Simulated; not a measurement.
# Fe6Ge6Mg, PBE: a self-consistent calculation at fixed positions

Program: an electronic-structure code (development build), plane waves with its own PAW datasets. The cell is disordered. It was generated, and needn't be a real material.

## Input

Lengths are in Å, energies in eV and positions fractional. Keys for the starting density, mixing and convergence are left out.

```yaml
crystal:
  lattice:
    - [5.273067, -0.018661, -0.842973]
    - [-0.269178, 5.585995, 0.204558]
    - [1.021958, -0.767901, 6.157173]
  atoms:
    - { symbol: Fe, position: [0.423432, 0.189319, 0.023518] }
    - { symbol: Fe, position: [0.436563, 0.003359, 0.632859] }
    - { symbol: Fe, position: [0.312051, 0.580968, 0.892446] }
    - { symbol: Fe, position: [0.51064, 0.738198, 0.233134] }
    - { symbol: Fe, position: [0.595612, 0.562399, 0.574431] }
    - { symbol: Fe, position: [0.997182, 0.795289, 0.716035] }
    - { symbol: Ge, position: [0.00731, 0.003208, 0.073566] }
    - { symbol: Ge, position: [0.060726, 0.6402, 0.244819] }
    - { symbol: Mg, position: [0.773845, 0.500047, 0.940163] }
    - { symbol: Ge, position: [0.762243, 0.316069, 0.276576] }
    - { symbol: Ge, position: [0.069085, 0.227832, 0.74388] }
    - { symbol: Ge, position: [0.849597, 0.966216, 0.41858] }
    - { symbol: Ge, position: [0.221004, 0.288451, 0.376166] }
kpoints:
  mp_grid: { grid: [4, 3, 3], shift: [0.5, 0.0, 0.0] }
magnetization:
  spin_polarized: false
scf:
  occupations: { method: fermi_dirac }
  lower_state_search: "off"
hamiltonian:
  pseudopotentials: { kind: paw }
  xc: pbe
basis:
  ecutwfc: 420
```

## Result

- Free energy: -54564.6426 eV per cell, -4197.2802 eV per atom (its zero depends on the PAW datasets)
- Energy extrapolated to zero smearing: -54564.2840 eV per cell
- Valence electrons: 190
- k-points at the start of the run: 18
- Spin: not polarised

Electrons near each atom are the smooth valence density's integral over a sphere (radii in Å: Fe 1.40, Ge 1.40, Mg 1.40). The spheres may overlap, only waves up to 11 Å⁻¹ are summed, and the values aren't ionic charges.

| Atom | Electrons |
|---|---|
| Fe 1 | 15.77 |
| Fe 2 | 15.50 |
| Fe 3 | 15.81 |
| Fe 4 | 15.71 |
| Fe 5 | 15.68 |
| Fe 6 | 15.86 |
| Ge 7 | 13.44 |
| Ge 8 | 13.49 |
| Mg 9 | 9.64 |
| Ge 10 | 13.56 |
| Ge 11 | 13.34 |
| Ge 12 | 13.65 |
| Ge 13 | 13.29 |

Long-wave Fourier components of the smooth valence density, as the integral over the cell of the density times exp(-iG·r), in electrons:

| h k l | d, Å | Re | Im |
|---|---|---|---|
| 0 0 1 | 6.261 | -0.99 | -5.46 |
| 0 1 0 | 5.563 | -1.68 | 3.46 |
| 1 0 0 | 5.331 | 3.12 | -7.60 |
| 0 1 -1 | 4.367 | -3.58 | -7.67 |
| 1 0 1 | 4.061 | 14.8 | -13.2 |
| 1 0 -1 | 4.057 | -10.9 | -14.1 |
| 0 1 1 | 3.977 | -11.8 | -2.19 |
| 1 -1 0 | 3.962 | 20.4 | -3.53 |
| 1 1 0 | 3.745 | 5.13 | -2.66 |
| 1 -1 1 | 3.455 | 3.19 | -2.50 |
| 1 1 -1 | 3.306 | 6.45 | 11.0 |
| 1 -1 -1 | 3.250 | -18.2 | -15.8 |
| 0 0 2 | 3.130 | -15.1 | -3.12 |
| 1 1 1 | 3.129 | 12.1 | 3.71 |

This state isn't known to be the ground state. Spin polarisation was switched off, and a magnetic state may lie much lower.
